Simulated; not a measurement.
# ReO6Sr2Zn, PBEsol: a self-consistent calculation at fixed positions

Program: an electronic-structure code (development build), plane waves with its own PAW datasets. The cell is a slab in vacuum. It was generated, and needn't be a real material.

## Input

Lengths are in Å, energies in eV and positions fractional. Keys for the starting density, mixing and convergence are left out.

```yaml
crystal:
  lattice:
    - [5.632837, 0.0, 0.0]
    - [-0.041984, 5.626229, 0.0]
    - [0.0, 0.0, 19.32018139]
  atoms:
    - { symbol: Re, position: [0.394364, 0.355876, 0.45323813] }
    - { symbol: O, position: [0.581173, 0.077204, 0.44651924] }
    - { symbol: O, position: [0.136725, 0.588691, 0.46342752] }
    - { symbol: O, position: [0.136696, 0.128825, 0.4748145] }
    - { symbol: O, position: [0.404822, 0.385265, 0.54944719] }
    - { symbol: O, position: [0.587101, 0.569744, 0.43995446] }
    - { symbol: O, position: [0.847301, 0.858816, 0.54947905] }
    - { symbol: Sr, position: [0.364363, 0.857325, 0.55468524] }
    - { symbol: Sr, position: [0.851637, 0.341608, 0.56004554] }
    - { symbol: Zn, position: [0.872781, 0.88467, 0.46443226] }
kpoints:
  mp_grid: { grid: [3, 3, 1], shift: [0.0, 0.5, 0.0] }
magnetization:
  spin_polarized: false
scf:
  occupations: { method: fermi_dirac }
  lower_state_search: "off"
hamiltonian:
  pseudopotentials: { kind: paw }
  xc: pbesol
efield:
  axis: 3
  dipole_correction: true
basis:
  ecutwfc: 420
```

## Result

- Free energy: -24367.6255 eV per cell, -2436.7625 eV per atom (its zero depends on the PAW datasets)
- Energy extrapolated to zero smearing: -24367.5465 eV per cell
- Valence electrons: 83
- k-points at the start of the run: 5
- Spin: not polarised

Electrons near each atom are the smooth valence density's integral over a sphere (radii in Å: Re 1.40, O 0.95, Sr 1.40, Zn 1.40). The spheres may overlap, only waves up to 11 Å⁻¹ are summed, and the values aren't ionic charges.

| Atom | Electrons |
|---|---|
| Re 1 | 15.14 |
| O 2 | 5.66 |
| O 3 | 5.61 |
| O 4 | 5.70 |
| O 5 | 5.69 |
| O 6 | 5.87 |
| O 7 | 5.70 |
| Sr 8 | 8.02 |
| Sr 9 | 8.00 |
| Zn 10 | 12.28 |

Long-wave Fourier components of the smooth valence density, as its integral over the cell times exp(-iG·r), in electrons:

| h k l | d, Å | Re | Im |
|---|---|---|---|
| 0 0 1 | 19.320 | -78.2 | -2.94 |
| 0 0 2 | 9.660 | 65.0 | 6.10 |
| 0 0 3 | 6.440 | -46.3 | -9.30 |
| 1 0 0 | 5.633 | -6.21 | -0.91 |
| 0 1 0 | 5.626 | -0.50 | -3.48 |
| 1 0 1 | 5.408 | 4.42 | 3.67 |
| 1 0 -1 | 5.408 | 6.34 | -1.46 |
| 0 1 1 | 5.402 | -0.88 | 4.15 |
| 0 1 -1 | 5.402 | 1.19 | 2.21 |
| 1 0 2 | 4.866 | -1.37 | -6.06 |
| 1 0 -2 | 4.866 | -4.83 | 2.78 |
| 0 1 2 | 4.862 | 2.69 | -4.02 |
| 0 1 -2 | 4.862 | -1.11 | -0.72 |
| 0 0 4 | 4.830 | 25.6 | 12.2 |

This state isn't known to be the ground state.
